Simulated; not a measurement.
# Ca3V2O8, r2SCAN: a self-consistent calculation at fixed positions

Program: an electronic-structure code (development build), plane waves with its own PAW datasets. The cell is strained, with displaced atoms. It was generated, and needn't be a real material.

## Input

Lengths are in Å, energies in eV and positions fractional. Keys for the starting density, mixing and convergence are left out.

```yaml
crystal:
  lattice:
    - [4.96024278, 2.82329211, -0.007302]
    - [4.90278479, -2.72100433, -0.03181204]
    - [3.29364612, 0.00545537, -6.49156731]
  atoms:
    - { symbol: Ca, position: [0.00358435, 0.01575592, 0.00334736] }
    - { symbol: Ca, position: [0.78753514, 0.80540282, 0.5958064] }
    - { symbol: Ca, position: [0.21112013, 0.21218569, 0.39098985] }
    - { symbol: V, position: [0.5695956, 0.60899082, 0.2243234] }
    - { symbol: V, position: [0.43348531, 0.39669604, 0.77622281] }
    - { symbol: O, position: [0.72822581, 0.74631868, 0.30092146] }
    - { symbol: O, position: [0.26432561, 0.26379839, 0.70908464] }
    - { symbol: O, position: [0.67864556, 0.67543854, 0.9586012] }
    - { symbol: O, position: [0.31237791, 0.33289653, 0.04228643] }
    - { symbol: O, position: [0.79870144, 0.2429942, 0.69775375] }
    - { symbol: O, position: [0.7634521, 0.21110102, 0.30274565] }
    - { symbol: O, position: [0.2072017, 0.72649595, 0.31789578] }
    - { symbol: O, position: [0.23486494, 0.80739354, 0.6966327] }
kpoints:
  mp_grid: { grid: [4, 4, 3], shift: [0.0, 0.0, 0.0] }
magnetization:
  spin_polarized: false
scf:
  occupations: { method: tetrahedron }
  lower_state_search: "off"
hamiltonian:
  pseudopotentials: { kind: paw }
  xc: r2scan
basis:
  ecutwfc: 500
```

## Result

- Free energy: -15865.2549 eV per cell, -1220.4042 eV per atom (its zero depends on the PAW datasets)
- Valence electrons: 104
- k-points at the start of the run: 26
- Spin: not polarised

Electrons near each atom are the smooth valence density's integral over a sphere (radii in Å: Ca 1.40, V 1.40, O 0.95). The spheres may overlap, only waves up to 11 Å⁻¹ are summed, and the values aren't ionic charges.

| Atom | Electrons |
|---|---|
| Ca 1 | 8.35 |
| Ca 2 | 8.39 |
| Ca 3 | 8.39 |
| V 4 | 14.07 |
| V 5 | 13.98 |
| O 6 | 5.69 |
| O 7 | 5.69 |
| O 8 | 5.69 |
| O 9 | 5.70 |
| O 10 | 5.72 |
| O 11 | 5.67 |
| O 12 | 5.73 |
| O 13 | 5.62 |

Long-wave Fourier components of the smooth valence density, as its integral over the cell times exp(-iG·r), in electrons:

| h k l | d, Å | Re | Im |
|---|---|---|---|
| 0 0 1 | 6.478 | -1.48 | -0.44 |
| 1 1 1 | 4.785 | -8.12 | -0.60 |
| 1 0 0 | 4.735 | -9.41 | -0.20 |
| 0 1 0 | 4.640 | -7.58 | -0.75 |
| 1 1 0 | 4.388 | 7.42 | -0.17 |
| 1 0 1 | 4.348 | 4.37 | -0.34 |
| 0 1 1 | 4.314 | 7.59 | -0.26 |
| 1 1 2 | 3.470 | -13.7 | -0.55 |
| 1 0 -1 | 3.451 | -11.2 | -0.44 |
| 0 1 -1 | 3.394 | -15.0 | -2.41 |
| 0 0 2 | 3.239 | -21.1 | 1.19 |
| 1 1 -1 | 3.045 | 18.5 | -2.42 |
| 0 1 2 | 3.033 | 17.4 | -0.28 |
| 1 0 2 | 3.031 | 19.5 | -0.13 |

This state isn't known to be the ground state.
